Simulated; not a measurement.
# RhLaF2, a composed functional: a self-consistent calculation at fixed positions

Program: an electronic-structure code (development build), plane waves with its own PAW datasets. The cell is a known structure type with other elements put in, then strained and with its atoms displaced. It was generated, and needn't be a real material.

## Input

Lengths are in Å, energies in eV and positions fractional. Keys for the starting density, mixing and convergence are left out.

```yaml
crystal:
  lattice:
    - [3.504753, -0.005838, -0.029012]
    - [-1.757432, 3.003374, 0.020059]
    - [-1.799853, 1.013192, 5.449063]
  atoms:
    - { symbol: Rh, position: [0.018504, 0.978905, 0.016079], spin: 1.0 }
    - { symbol: La, position: [0.516752, 0.509293, 0.488323] }
    - { symbol: F, position: [0.264088, 0.747899, 0.752715] }
    - { symbol: F, position: [0.797606, 0.245088, 0.275497] }
kpoints:
  mp_grid: { grid: [6, 6, 4], shift: [0, 0, 0] }
magnetization:
  spin_polarized: true
scf:
  occupations: { method: fermi_dirac }
hamiltonian:
  pseudopotentials: { kind: paw }
  xc:
    exchange: pbe
    correlation: pbe
    exx: { coeff: 0.2, omega: 0.269 }
basis:
  ecutwfc: 420
```

## Result

- Free energy: -14274.1696 eV per cell, -3568.5424 eV per atom (its zero depends on the PAW datasets)
- Energy extrapolated to zero smearing: -14274.1426 eV per cell
- Valence electrons: 42
- k-points at the start of the run: 76
- Spin: collinear
- Total spin moment of the cell: about 1.2 μB

Electrons near each atom are the smooth valence density's integral over a sphere (radii in Å: Rh 1.40, La 1.40, F 0.96). The spheres may overlap, only waves up to 11 Å⁻¹ are summed, and the values aren't ionic charges. The spin moments are the program's own, from other spheres that don't overlap.

| Atom | Electrons | Spin moment, μB |
|---|---|---|
| Rh 1 | 16.01 | 0.91 |
| La 2 | 8.41 | 0.01 |
| F 3 | 6.76 | 0.04 |
| F 4 | 6.83 | 0.04 |

Long-wave Fourier components of the smooth valence density, as its integral over the cell times exp(-iG·r), in electrons:

| h k l | d, Å | Re | Im |
|---|---|---|---|
| 0 0 1 | 5.432 | 5.96 | -1.97 |
| 1 -1 -1 | 2.988 | 6.29 | -1.02 |
| 1 0 0 | 2.965 | 7.83 | -1.10 |
| 0 1 0 | 2.949 | 6.88 | 1.69 |
| 1 0 -1 | 2.845 | 3.47 | 0.31 |
| 1 -1 0 | 2.825 | 3.37 | -0.49 |
| 0 1 1 | 2.819 | 3.36 | 1.05 |
| 0 0 2 | 2.716 | 2.88 | 0.30 |
| 1 -1 -2 | 2.451 | 21.0 | -1.27 |
| 1 0 1 | 2.413 | 19.9 | -4.56 |
| 0 1 -1 | 2.412 | 20.5 | 2.79 |
| 1 0 -2 | 2.230 | 6.32 | 1.21 |
| 0 1 2 | 2.212 | 6.86 | -0.91 |
| 1 -1 1 | 2.201 | 6.93 | -3.23 |

This state isn't known to be the ground state.
